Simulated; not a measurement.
# Re2CdSe2O6, a composed functional: a self-consistent calculation at fixed positions

Program: an electronic-structure code (development build), plane waves with its own PAW datasets. The cell is a known structure type with other elements put in, then strained and with its atoms displaced. It was generated, and needn't be a real material.

## Input

Lengths are in Å, energies in eV and positions fractional. Keys for the starting density, mixing and convergence are left out.

```yaml
crystal:
  lattice:
    - [5.237411, 0.005869, -0.009577]
    - [-2.613623, 4.500775, -0.008167]
    - [-0.014005, -3.019054, 5.845922]
  atoms:
    - { symbol: Re, position: [0.808152, 0.603778, 0.410183] }
    - { symbol: Re, position: [0.181653, 0.385789, 0.583191] }
    - { symbol: Cd, position: [0.997769, 0.998629, 0.991518] }
    - { symbol: Se, position: [0.624686, 0.245054, 0.862843] }
    - { symbol: Se, position: [0.370818, 0.740519, 0.126528] }
    - { symbol: O, position: [0.738567, 0.017441, 0.763152] }
    - { symbol: O, position: [0.735732, 0.482796, 0.760679] }
    - { symbol: O, position: [0.276363, 0.029435, 0.766842] }
    - { symbol: O, position: [0.262011, 0.996094, 0.237757] }
    - { symbol: O, position: [0.713768, 0.982482, 0.240926] }
    - { symbol: O, position: [0.26232, 0.528958, 0.248895] }
kpoints:
  mp_grid: { grid: [4, 5, 3], shift: [0.5, 0.0, 0.0] }
magnetization:
  spin_polarized: false
scf:
  occupations: { method: fermi_dirac }
  lower_state_search: "off"
hamiltonian:
  pseudopotentials: { kind: paw }
  xc: { exchange: r2scan, correlation: pbesol }
basis:
  ecutwfc: 500
```

## Result

- Free energy: -44425.5135 eV per cell, -4038.6830 eV per atom (its zero depends on the PAW datasets)
- Energy extrapolated to zero smearing: -44425.3523 eV per cell
- Valence electrons: 118
- k-points at the start of the run: 30
- Spin: not polarised

Electrons near each atom are the smooth valence density's integral over a sphere (radii in Å: Re 1.40, Cd 1.40, Se 1.40, O 0.95). The spheres may overlap, only waves up to 11 Å⁻¹ are summed, and the values aren't ionic charges.

| Atom | Electrons |
|---|---|
| Re 1 | 13.07 |
| Re 2 | 13.08 |
| Cd 3 | 19.18 |
| Se 4 | 19.38 |
| Se 5 | 18.89 |
| O 6 | 6.12 |
| O 7 | 6.13 |
| O 8 | 6.08 |
| O 9 | 5.94 |
| O 10 | 6.06 |
| O 11 | 6.11 |

Long-wave Fourier components of the smooth valence density, as its integral over the cell times exp(-iG·r), in electrons:

| h k l | d, Å | Re | Im |
|---|---|---|---|
| 0 0 1 | 5.837 | 17.2 | 1.05 |
| 1 0 0 | 4.381 | 3.31 | 0.18 |
| 1 -1 0 | 4.380 | 1.88 | 0.50 |
| 0 1 -1 | 4.368 | 2.14 | -0.83 |
| 1 0 -1 | 4.035 | 10.1 | -1.02 |
| 1 -1 1 | 4.018 | 11.3 | 0.80 |
| 0 1 0 | 3.996 | 9.20 | -0.85 |
| 0 1 -2 | 3.148 | -13.9 | -0.49 |
| 1 -1 -1 | 3.146 | -12.9 | -0.50 |
| 1 0 1 | 3.139 | -15.0 | 0.35 |
| 0 0 2 | 2.919 | -6.78 | 2.58 |
| 1 0 -2 | 2.779 | 46.9 | -2.01 |
| 1 -1 2 | 2.769 | 45.6 | 2.57 |
| 0 1 1 | 2.757 | 46.0 | 2.43 |

This state isn't known to be the ground state.
